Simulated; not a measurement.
# Ni18S18, PBE: a self-consistent calculation at fixed positions

Program: an electronic-structure code (development build), plane waves with its own PAW datasets. The cell is a slab in vacuum. It was generated, and needn't be a real material.

## Input

Lengths are in Å, energies in eV and positions fractional. Keys for the starting density, mixing and convergence are left out.

```yaml
crystal:
  lattice:
    - [5.608759, 0.0, 0.0]
    - [-2.616565, -5.013651, 0.0]
    - [0.0, 0.0, 33.243668]
  atoms:
    - { symbol: Ni, position: [0.340168, 0.07756, 0.04352] }
    - { symbol: Ni, position: [0.580579, 0.264545, 0.131072] }
    - { symbol: Ni, position: [0.744267, 0.40672, 0.220116] }
    - { symbol: Ni, position: [0.922743, 0.615293, 0.311774] }
    - { symbol: Ni, position: [0.163849, 0.815485, 0.404791] }
    - { symbol: Ni, position: [0.343862, 0.972466, 0.493736] }
    - { symbol: Ni, position: [0.884703, 0.882973, 0.066076] }
    - { symbol: Ni, position: [0.048595, 0.030726, 0.153785] }
    - { symbol: Ni, position: [0.218792, 0.208121, 0.252206] }
    - { symbol: Ni, position: [0.410571, 0.385886, 0.34247] }
    - { symbol: Ni, position: [0.635922, 0.564003, 0.430638] }
    - { symbol: Ni, position: [0.820039, 0.715953, 0.516352] }
    - { symbol: Ni, position: [0.087409, 0.342332, 0.041096] }
    - { symbol: Ni, position: [0.211643, 0.479203, 0.136449] }
    - { symbol: Ni, position: [0.456335, 0.717783, 0.227473] }
    - { symbol: Ni, position: [0.656443, 0.866341, 0.320873] }
    - { symbol: Ni, position: [0.896884, 0.067196, 0.407831] }
    - { symbol: Ni, position: [0.051584, 0.233467, 0.488938] }
    - { symbol: S, position: [0.707251, 0.020671, 0.014901] }
    - { symbol: S, position: [0.893181, 0.227133, 0.106507] }
    - { symbol: S, position: [0.069593, 0.381729, 0.199388] }
    - { symbol: S, position: [0.225334, 0.539776, 0.28823] }
    - { symbol: S, position: [0.455725, 0.723208, 0.37724] }
    - { symbol: S, position: [0.6185, 0.887719, 0.470242] }
    - { symbol: S, position: [0.514365, 0.444407, 0.077597] }
    - { symbol: S, position: [0.702851, 0.679187, 0.173069] }
    - { symbol: S, position: [0.89497, 0.871794, 0.256478] }
    - { symbol: S, position: [0.068046, 0.978283, 0.350364] }
    - { symbol: S, position: [0.279225, 0.177968, 0.432411] }
    - { symbol: S, position: [0.436839, 0.343615, 0.53996] }
    - { symbol: S, position: [0.041895, 0.726738, 0.018343] }
    - { symbol: S, position: [0.231878, 0.88679, 0.10591] }
    - { symbol: S, position: [0.406722, 0.063994, 0.192337] }
    - { symbol: S, position: [0.650324, 0.227777, 0.289279] }
    - { symbol: S, position: [0.802438, 0.392152, 0.37769] }
    - { symbol: S, position: [0.025127, 0.631853, 0.466005] }
kpoints:
  mp_grid: { grid: [4, 4, 1], shift: [0.0, 0.5, 0.0] }
magnetization:
  spin_polarized: false
scf:
  occupations: { method: fermi_dirac }
  lower_state_search: "off"
hamiltonian:
  pseudopotentials: { kind: paw }
  xc: pbe
basis:
  ecutwfc: 420
```

## Result

- Free energy: -121356.4386 eV per cell, -3371.0122 eV per atom (its zero depends on the PAW datasets)
- Energy extrapolated to zero smearing: -121356.0016 eV per cell
- Valence electrons: 432
- k-points at the start of the run: 8
- Spin: not polarised

Electrons near each atom are the smooth valence density's integral over a sphere (radii in Å: Ni 1.38, S 1.32). The spheres may overlap, only waves up to 11 Å⁻¹ are summed, and the values aren't ionic charges.

| Atom | Electrons |
|---|---|
| Ni 1 | 18.14 |
| Ni 2 | 18.21 |
| Ni 3 | 18.09 |
| Ni 4 | 18.24 |
| Ni 5 | 18.41 |
| Ni 6 | 18.09 |
| Ni 7 | 18.03 |
| Ni 8 | 18.12 |
| Ni 9 | 18.14 |
| Ni 10 | 17.87 |
| Ni 11 | 17.90 |
| Ni 12 | 17.49 |
| Ni 13 | 17.63 |
| Ni 14 | 18.09 |
| Ni 15 | 17.70 |
| Ni 16 | 17.94 |
| Ni 17 | 17.94 |
| Ni 18 | 17.38 |
| S 19 | 5.22 |
| S 20 | 5.92 |
| S 21 | 5.67 |
| S 22 | 5.55 |
| S 23 | 5.67 |
| S 24 | 5.65 |
| S 25 | 5.48 |
| S 26 | 5.43 |
| S 27 | 5.65 |
| S 28 | 5.60 |
| S 29 | 5.76 |
| S 30 | 5.14 |
| S 31 | 5.39 |
| S 32 | 5.45 |
| S 33 | 5.45 |
| S 34 | 5.39 |
| S 35 | 5.33 |
| S 36 | 5.59 |

Long-wave Fourier components of the smooth valence density, as its integral over the cell times exp(-iG·r), in electrons:

| h k l | d, Å | Re | Im |
|---|---|---|---|
| 0 0 1 | 33.244 | -38.2 | -249 |
| 0 0 2 | 16.622 | 35.2 | -6.28 |
| 0 0 3 | 11.081 | -32.3 | -78.4 |
| 0 0 4 | 8.311 | 24.6 | -15.5 |
| 0 0 5 | 6.649 | -27.3 | -35.4 |
| 0 0 6 | 5.541 | 20.9 | -23.1 |
| 0 1 0 | 5.014 | 12.1 | -10.5 |
| 1 0 0 | 4.972 | 25.2 | -10.5 |
| 0 1 1 | 4.958 | -5.90 | -30.0 |
| 0 1 -1 | 4.958 | 12.2 | -49.1 |
| 1 0 1 | 4.918 | 2.54 | -22.3 |
| 1 0 -1 | 4.918 | 8.45 | -15.5 |
| 1 -1 0 | 4.816 | 60.9 | -18.3 |
| 0 1 2 | 4.800 | 1.47 | -1.72 |

This state isn't known to be the ground state.
